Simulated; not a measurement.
# F6BaSi, a composed functional: a self-consistent calculation at fixed positions

Program: an electronic-structure code (development build), plane waves with its own PAW datasets. The cell is a crystal's, with a point defect. It was generated, and needn't be a real material.

## Input

Lengths are in Å, energies in eV and positions fractional. Keys for the starting density, mixing and convergence are left out.

```yaml
crystal:
  lattice:
    - [5.04821, -0.051618, 0.039878]
    - [-0.751078, 4.824551, 0.101478]
    - [-0.652752, -0.662706, 4.631804]
  atoms:
    - { symbol: F, position: [0.995431, 0.997445, 0.998218] }
    - { symbol: Ba, position: [0.50472, 0.502165, 0.505315] }
    - { symbol: F, position: [0.73744, 0.732377, 0.091136] }
    - { symbol: F, position: [0.083222, 0.747995, 0.753875] }
    - { symbol: F, position: [0.746982, 0.095168, 0.7572] }
    - { symbol: Si, position: [0.257184, 0.251056, 0.914534] }
    - { symbol: F, position: [0.250716, 0.916758, 0.270893] }
    - { symbol: F, position: [0.91536, 0.246487, 0.252885] }
kpoints:
  mp_grid: { grid: [4, 4, 4], shift: [0.0, 0.5, 0.5] }
magnetization:
  spin_polarized: false
scf:
  occupations: { method: fermi_dirac, width: 0.0324 }
  lower_state_search: "off"
hamiltonian:
  pseudopotentials: { kind: paw }
  xc:
    exchange: { pbe: { weight: 1.0, kappa: 1.25, mu: 0.1124 } }
    correlation: { pbe: { weight: 1.0, beta: 0.0673 } }
basis:
  ecutwfc: 420
```

## Result

- Free energy: -11238.8802 eV per cell, -1404.8600 eV per atom (its zero depends on the PAW datasets)
- Energy extrapolated to zero smearing: -11238.8621 eV per cell
- Valence electrons: 56
- k-points at the start of the run: 32
- Spin: not polarised

Electrons near each atom are the smooth valence density's integral over a sphere (radii in Å: F 0.96, Ba 1.40, Si 1.40). The spheres may overlap, only waves up to 11 Å⁻¹ are summed, and the values aren't ionic charges.

| Atom | Electrons |
|---|---|
| F 1 | 6.68 |
| Ba 2 | 7.37 |
| F 3 | 6.62 |
| F 4 | 6.57 |
| F 5 | 6.59 |
| Si 6 | 3.18 |
| F 7 | 6.58 |
| F 8 | 6.56 |

Long-wave Fourier components of the smooth valence density, as the integral over the cell of the density times exp(-iG·r), in electrons:

| h k l | d, Å | Re | Im |
|---|---|---|---|
| 1 0 0 | 4.926 | 10.2 | 4.76 |
| 0 1 0 | 4.783 | 10.1 | 4.15 |
| 0 0 1 | 4.651 | 6.76 | -2.19 |
| 1 -1 0 | 3.786 | 5.68 | -0.49 |
| 1 0 -1 | 3.662 | 11.7 | 4.78 |
| 0 1 -1 | 3.555 | 10.5 | 3.79 |
| 1 1 0 | 3.161 | 14.0 | -0.95 |
| 1 0 1 | 3.157 | 6.65 | 4.83 |
| 0 1 1 | 3.150 | 6.32 | 3.47 |
| 1 -1 -1 | 2.962 | 7.10 | 3.42 |
| 1 -1 1 | 2.911 | 7.53 | -2.32 |
| 1 1 -1 | 2.856 | 15.5 | -2.35 |
| 2 0 0 | 2.463 | -3.22 | -0.63 |
| 1 1 1 | 2.425 | -18.8 | 2.96 |

This state isn't known to be the ground state.
